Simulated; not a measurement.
# NaBa2SnO6, PBE: a self-consistent calculation at fixed positions

Program: an electronic-structure code (development build), plane waves with its own PAW datasets. The cell is a known structure type with other elements put in, at an estimated volume. It was generated, and needn't be a real material.

## Input

Lengths are in Å, energies in eV and positions fractional. Keys for the starting density, mixing and convergence are left out.

```yaml
crystal:
  lattice:
    - [0.0, 4.182688, 4.182688]
    - [4.182688, 0.0, 4.182688]
    - [4.182688, 4.182688, 0.0]
  atoms:
    - { symbol: Na, position: [0.5, 0.5, 0.5] }
    - { symbol: Ba, position: [0.25, 0.25, 0.25] }
    - { symbol: Ba, position: [0.75, 0.75, 0.75] }
    - { symbol: Sn, position: [0.0, 0.0, 0.0] }
    - { symbol: O, position: [0.776, 0.224, 0.224] }
    - { symbol: O, position: [0.224, 0.776, 0.224] }
    - { symbol: O, position: [0.224, 0.776, 0.776] }
    - { symbol: O, position: [0.776, 0.224, 0.776] }
    - { symbol: O, position: [0.224, 0.224, 0.776] }
    - { symbol: O, position: [0.776, 0.776, 0.224] }
kpoints:
  mp_grid: { grid: [4, 4, 4], shift: [0.0, 0.0, 0.0] }
magnetization:
  spin_polarized: false
scf:
  occupations: { method: fermi_dirac }
  lower_state_search: "off"
hamiltonian:
  pseudopotentials: { kind: paw }
  xc: pbe
basis:
  ecutwfc: 420
```

## Result

- Free energy: -22813.5092 eV per cell, -2281.3509 eV per atom (its zero depends on the PAW datasets)
- Energy extrapolated to zero smearing: -22813.3238 eV per cell
- Valence electrons: 79
- k-points at the start of the run: 8
- Spin: not polarised

Electrons near each atom are the smooth valence density's integral over a sphere (radii in Å: Na 1.40, Ba 1.40, Sn 1.40, O 0.95). The spheres may overlap, only waves up to 11 Å⁻¹ are summed, and the values aren't ionic charges.

| Atom | Electrons |
|---|---|
| Na 1 | 8.57 |
| Ba 2 | 7.35 |
| Ba 3 | 7.35 |
| Sn 4 | 14.35 |
| O 5 | 5.65 |
| O 6 | 5.65 |
| O 7 | 5.65 |
| O 8 | 5.65 |
| O 9 | 5.65 |
| O 10 | 5.65 |

Long-wave Fourier components of the smooth valence density, as its integral over the cell times exp(-iG·r), in electrons:

| h k l | d, Å | Re | Im |
|---|---|---|---|
| 0 0 1 | 4.830 | 8.35 | 0.00 |
| 0 1 0 | 4.830 | 8.35 | 0.00 |
| 1 0 0 | 4.830 | 8.35 | 0.00 |
| 1 1 1 | 4.830 | 8.35 | 0.00 |
| 0 1 1 | 4.183 | 17.7 | 0.00 |
| 1 0 1 | 4.183 | 17.7 | 0.00 |
| 1 1 0 | 4.183 | 17.7 | 0.00 |
| 1 2 1 | 2.958 | 13.3 | 0.00 |
| 2 1 1 | 2.958 | 13.3 | 0.00 |
| 0 1 -1 | 2.958 | 13.3 | 0.00 |
| 1 0 -1 | 2.958 | 13.3 | 0.00 |
| 1 1 2 | 2.958 | 13.3 | 0.00 |
| 1 -1 0 | 2.958 | 13.3 | 0.00 |
| 0 1 2 | 2.522 | -0.39 | 0.00 |

This state isn't known to be the ground state.
